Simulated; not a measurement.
# Ce2H2Si2Co2, r2SCAN: a self-consistent calculation at fixed positions

Program: an electronic-structure code (development build), plane waves with its own PAW datasets. The cell is a known structure type with other elements put in, then strained and with its atoms displaced. It was generated, and needn't be a real material.

## Input

Lengths are in Å, energies in eV and positions fractional. Keys for the starting density, mixing and convergence are left out.

```yaml
crystal:
  lattice:
    - [4.139837, -0.002009, 0.004182]
    - [-0.002009, 4.115378, -0.005934]
    - [0.008006, -0.011362, 7.922588]
  atoms:
    - { symbol: Ce, position: [0.244329, 0.250693, 0.672586] }
    - { symbol: Ce, position: [0.73593, 0.744818, 0.327562] }
    - { symbol: H, position: [0.261435, 0.744241, 0.496241] }
    - { symbol: H, position: [0.743654, 0.24336, 0.495599] }
    - { symbol: Si, position: [0.245294, 0.223112, 0.166436] }
    - { symbol: Si, position: [0.753615, 0.739222, 0.838806] }
    - { symbol: Co, position: [0.742282, 0.272884, 0.00382] }
    - { symbol: Co, position: [0.261843, 0.747398, 0.000794] }
kpoints:
  mp_grid: { grid: [4, 5, 3], shift: [0.5, 0.0, 0.5] }
magnetization:
  spin_polarized: false
scf:
  occupations: { method: fermi_dirac, width: 0.0108 }
  lower_state_search: standard
hamiltonian:
  pseudopotentials: { kind: paw }
  xc: r2scan
basis:
  ecutwfc: 500
```

## Result

- Free energy: -24756.4497 eV per cell, -3094.5562 eV per atom (its zero depends on the PAW datasets)
- Energy extrapolated to zero smearing: -24756.4489 eV per cell
- Valence electrons: 68
- k-points at the start of the run: 30
- Spin: not polarised

Electrons near each atom are the smooth valence density's integral over a sphere (radii in Å: Ce 1.40, H 0.66, Si 1.40, Co 1.39). The spheres may overlap, only waves up to 11 Å⁻¹ are summed, and the values aren't ionic charges.

| Atom | Electrons |
|---|---|
| Ce 1 | 9.19 |
| Ce 2 | 9.22 |
| H 3 | 0.66 |
| H 4 | 0.65 |
| Si 5 | 3.39 |
| Si 6 | 3.40 |
| Co 7 | 16.66 |
| Co 8 | 16.66 |

Long-wave Fourier components of the smooth valence density, as its integral over the cell times exp(-iG·r), in electrons:

| h k l | d, Å | Re | Im |
|---|---|---|---|
| 0 0 1 | 7.923 | 24.5 | -0.58 |
| 1 0 0 | 4.140 | -2.14 | 0.01 |
| 0 1 0 | 4.115 | -2.35 | 0.18 |
| 0 0 2 | 3.961 | 20.6 | -0.66 |
| 1 0 1 | 3.672 | 6.56 | 0.76 |
| 1 0 -1 | 3.666 | -9.37 | -0.62 |
| 0 1 -1 | 3.656 | -9.49 | 0.37 |
| 0 1 1 | 3.648 | 5.40 | 0.03 |
| 1 -1 0 | 2.920 | -15.6 | -1.01 |
| 1 1 0 | 2.917 | 15.9 | -2.80 |
| 1 0 2 | 2.865 | -9.41 | -0.33 |
| 1 0 -2 | 2.859 | 6.36 | 0.47 |
| 0 1 -2 | 2.858 | 6.84 | 0.40 |
| 0 1 2 | 2.850 | -10.6 | -0.01 |

This state isn't known to be the ground state.
